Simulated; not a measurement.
# KOs4O8, PBE: a self-consistent calculation at fixed positions

Program: an electronic-structure code (development build), plane waves with its own PAW datasets. The cell is a known structure type with other elements put in, then strained and with its atoms displaced. It was generated, and needn't be a real material.

## Input

Lengths are in Å, energies in eV and positions fractional. Keys for the starting density, mixing and convergence are left out.

```yaml
crystal:
  lattice:
    - [-0.025065, -0.102354, 3.231063]
    - [5.028125, -5.086283, 1.737302]
    - [4.897417, 4.930511, -1.816283]
  atoms:
    - { symbol: K, position: [0.468705, 0.983236, 0.017201] }
    - { symbol: Os, position: [0.180232, 0.18162, 0.482751] }
    - { symbol: Os, position: [0.369501, 0.481125, 0.180847] }
    - { symbol: Os, position: [0.889085, 0.794372, 0.502713] }
    - { symbol: Os, position: [0.6389, 0.511981, 0.813908] }
    - { symbol: O, position: [0.272399, 0.957589, 0.349281] }
    - { symbol: O, position: [0.173031, 0.637315, 0.979145] }
    - { symbol: O, position: [0.852427, 0.034417, 0.654354] }
    - { symbol: O, position: [0.81611, 0.3791, 0.028373] }
    - { symbol: O, position: [0.160884, 0.384483, 0.712004] }
    - { symbol: O, position: [0.587903, 0.284047, 0.376262] }
    - { symbol: O, position: [0.855832, 0.614375, 0.292512] }
    - { symbol: O, position: [0.439939, 0.692465, 0.586549] }
kpoints:
  mp_grid: { grid: [6, 3, 3], shift: [0.5, 0.0, 0.0] }
magnetization:
  spin_polarized: false
scf:
  occupations: { method: fermi_dirac }
  lower_state_search: "off"
hamiltonian:
  pseudopotentials: { kind: paw }
  xc: pbe
basis:
  ecutwfc: 420
```

## Result

- Free energy: -51602.9492 eV per cell, -3969.4576 eV per atom (its zero depends on the PAW datasets)
- Energy extrapolated to zero smearing: -51602.8237 eV per cell
- Valence electrons: 121
- k-points at the start of the run: 27
- Spin: not polarised

Electrons near each atom are the smooth valence density's integral over a sphere (radii in Å: K 1.40, Os 1.40, O 0.95). The spheres may overlap, only waves up to 11 Å⁻¹ are summed, and the values aren't ionic charges.

| Atom | Electrons |
|---|---|
| K 1 | 7.83 |
| Os 2 | 15.47 |
| Os 3 | 15.78 |
| Os 4 | 15.83 |
| Os 5 | 15.68 |
| O 6 | 5.77 |
| O 7 | 5.85 |
| O 8 | 5.65 |
| O 9 | 5.92 |
| O 10 | 5.73 |
| O 11 | 5.89 |
| O 12 | 5.79 |
| O 13 | 5.98 |

Long-wave Fourier components of the smooth valence density, as its integral over the cell times exp(-iG·r), in electrons:

| h k l | d, Å | Re | Im |
|---|---|---|---|
| 0 1 0 | 7.122 | -19.2 | 1.35 |
| 0 0 1 | 6.896 | -16.0 | -3.09 |
| 0 1 1 | 4.960 | -22.9 | -1.88 |
| 0 1 -1 | 4.948 | -18.9 | 0.66 |
| 0 2 0 | 3.561 | 11.7 | -1.00 |
| 0 0 2 | 3.448 | 11.5 | 0.62 |
| 0 2 1 | 3.167 | 28.7 | 6.11 |
| 0 2 -1 | 3.161 | 25.4 | 3.28 |
| 1 1 -1 | 3.127 | 0.35 | -4.34 |
| 0 1 2 | 3.107 | 22.0 | 4.50 |
| 0 1 -2 | 3.100 | 17.7 | 3.13 |
| 1 0 -1 | 3.083 | -3.84 | -1.73 |
| 1 1 0 | 3.052 | 0.75 | -1.40 |
| 1 0 0 | 3.010 | -2.93 | -3.36 |

This state isn't known to be the ground state.
